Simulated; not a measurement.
# CuNiGe2, PBE: a self-consistent calculation at fixed positions

Program: an electronic-structure code (development build), plane waves with its own PAW datasets. The cell is a known structure type with other elements put in, at an estimated volume. It was generated, and needn't be a real material.

## Input

Lengths are in Å, energies in eV and positions fractional. Keys for the starting density, mixing and convergence are left out.

```yaml
crystal:
  lattice:
    - [3.714253, 0.0, 0.0]
    - [-1.857126, 3.216638, 0.0]
    - [0.0, 0.0, 4.711077]
  atoms:
    - { symbol: Cu, position: [0.0, 0.0, 0.0] }
    - { symbol: Ni, position: [0.0, 0.0, 0.5] }
    - { symbol: Ge, position: [0.33333, 0.66667, 0.2703] }
    - { symbol: Ge, position: [0.66667, 0.33333, 0.7297] }
kpoints:
  mp_grid: { grid: [6, 6, 4], shift: [0.0, 0.0, 0.5] }
magnetization:
  spin_polarized: false
scf:
  occupations: { method: fermi_dirac }
  lower_state_search: "off"
hamiltonian:
  pseudopotentials: { kind: paw }
  xc: pbe
basis:
  ecutwfc: 420
```

## Result

- Free energy: -21055.1700 eV per cell, -5263.7925 eV per atom (its zero depends on the PAW datasets)
- Energy extrapolated to zero smearing: -21055.1407 eV per cell
- Valence electrons: 65
- k-points at the start of the run: 20
- Spin: not polarised

Electrons near each atom are the smooth valence density's integral over a sphere (radii in Å: Cu 1.40, Ni 1.38, Ge 1.40). The spheres may overlap, only waves up to 11 Å⁻¹ are summed, and the values aren't ionic charges.

| Atom | Electrons |
|---|---|
| Cu 1 | 19.03 |
| Ni 2 | 18.19 |
| Ge 3 | 13.14 |
| Ge 4 | 13.14 |

Long-wave Fourier components of the smooth valence density, as its integral over the cell times exp(-iG·r), in electrons:

| h k l | d, Å | Re | Im |
|---|---|---|---|
| 0 0 1 | 4.711 | -2.05 | 0.00 |
| 0 1 0 | 3.217 | 19.0 | 0.00 |
| 1 -1 0 | 3.217 | 19.0 | 0.00 |
| 1 0 0 | 3.217 | 19.0 | 0.00 |
| 0 1 1 | 2.656 | 17.4 | 0.00 |
| 0 1 -1 | 2.656 | -13.3 | 0.00 |
| 1 0 1 | 2.656 | -13.3 | 0.00 |
| 1 0 -1 | 2.656 | 17.4 | 0.00 |
| 1 -1 1 | 2.656 | 17.4 | 0.00 |
| 1 -1 -1 | 2.656 | -13.3 | 0.00 |
| 0 0 2 | 2.356 | 8.55 | 0.00 |
| 0 1 2 | 1.901 | 24.5 | 0.00 |
| 0 1 -2 | 1.901 | 30.7 | 0.00 |
| 1 0 2 | 1.901 | 30.7 | 0.00 |

This state isn't known to be the ground state.
